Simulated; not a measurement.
# Y4Rb4O8, PBE: a self-consistent calculation at fixed positions

Program: an electronic-structure code (development build), plane waves with its own PAW datasets. The cell is a known structure type with other elements put in, then strained and with its atoms displaced. It was generated, and needn't be a real material.

## Input

Lengths are in Å, energies in eV and positions fractional. Keys for the starting density, mixing and convergence are left out.

```yaml
crystal:
  lattice:
    - [-0.019759, 7.455779, 3.759003]
    - [5.513881, 0.113269, 3.620232]
    - [5.679632, -0.017589, -3.634522]
  atoms:
    - { symbol: "Y", position: [0.628543, 0.723565, 0.04754] }
    - { symbol: "Y", position: [0.357709, 0.292564, 0.940585] }
    - { symbol: Rb, position: [0.150744, 0.458167, 0.317574] }
    - { symbol: Rb, position: [0.893379, 0.572387, 0.699644] }
    - { symbol: "Y", position: [0.103454, 0.95153, 0.805486] }
    - { symbol: "Y", position: [0.868094, 0.089103, 0.182542] }
    - { symbol: O, position: [0.619359, 0.930035, 0.269651] }
    - { symbol: O, position: [0.635725, 0.426811, 0.883448] }
    - { symbol: O, position: [0.36733, 0.058858, 0.707958] }
    - { symbol: O, position: [0.373412, 0.554837, 0.145001] }
    - { symbol: Rb, position: [0.597575, 0.157917, 0.568886] }
    - { symbol: Rb, position: [0.364805, 0.833886, 0.404369] }
    - { symbol: O, position: [0.105785, 0.169444, 0.048569] }
    - { symbol: O, position: [0.09366, 0.721315, 0.573987] }
    - { symbol: O, position: [0.88467, 0.813179, 0.953106] }
    - { symbol: O, position: [0.901925, 0.284938, 0.421334] }
kpoints:
  mp_grid: { grid: [3, 4, 3], shift: [0.0, 0.5, 0.0] }
magnetization:
  spin_polarized: false
scf:
  occupations: { method: fermi_dirac }
  lower_state_search: "off"
hamiltonian:
  pseudopotentials: { kind: paw }
  xc: pbe
basis:
  ecutwfc: 420
```

## Result

- Free energy: -33018.8707 eV per cell, -2063.6794 eV per atom (its zero depends on the PAW datasets)
- Energy extrapolated to zero smearing: -33018.8707 eV per cell
- Valence electrons: 128
- k-points at the start of the run: 18
- Spin: not polarised

Electrons near each atom are the smooth valence density's integral over a sphere (radii in Å: Y 1.40, Rb 1.40, O 0.95). The spheres may overlap, only waves up to 11 Å⁻¹ are summed, and the values aren't ionic charges.

| Atom | Electrons |
|---|---|
| Y 1 | 8.68 |
| Y 2 | 8.63 |
| Rb 3 | 7.62 |
| Rb 4 | 7.67 |
| Y 5 | 8.69 |
| Y 6 | 8.77 |
| O 7 | 5.58 |
| O 8 | 5.57 |
| O 9 | 5.59 |
| O 10 | 5.55 |
| Rb 11 | 7.59 |
| Rb 12 | 7.59 |
| O 13 | 5.61 |
| O 14 | 5.58 |
| O 15 | 5.58 |
| O 16 | 5.56 |

Long-wave Fourier components of the smooth valence density, as the integral over the cell of the density times exp(-iG·r), in electrons:

| h k l | d, Å | Re | Im |
|---|---|---|---|
| 1 0 0 | 7.386 | 3.18 | -1.80 |
| 1 0 -1 | 5.723 | -7.29 | 0.22 |
| 1 1 0 | 5.652 | -1.99 | 1.94 |
| 0 0 1 | 5.640 | 11.3 | -0.99 |
| 0 1 1 | 5.595 | -2.14 | 0.47 |
| 0 1 0 | 5.498 | 8.35 | -0.16 |
| 1 1 1 | 4.499 | 0.27 | -4.97 |
| 1 -1 -1 | 4.422 | -3.38 | -0.80 |
| 2 1 0 | 3.887 | 9.28 | -0.64 |
| 2 0 -1 | 3.884 | -5.98 | -4.66 |
| 1 0 1 | 3.807 | -0.77 | 5.97 |
| 1 -1 0 | 3.739 | 3.27 | 0.56 |
| 2 0 0 | 3.693 | 4.77 | 0.73 |
| 1 1 -1 | 3.626 | 2.54 | 0.91 |

This state isn't known to be the ground state.
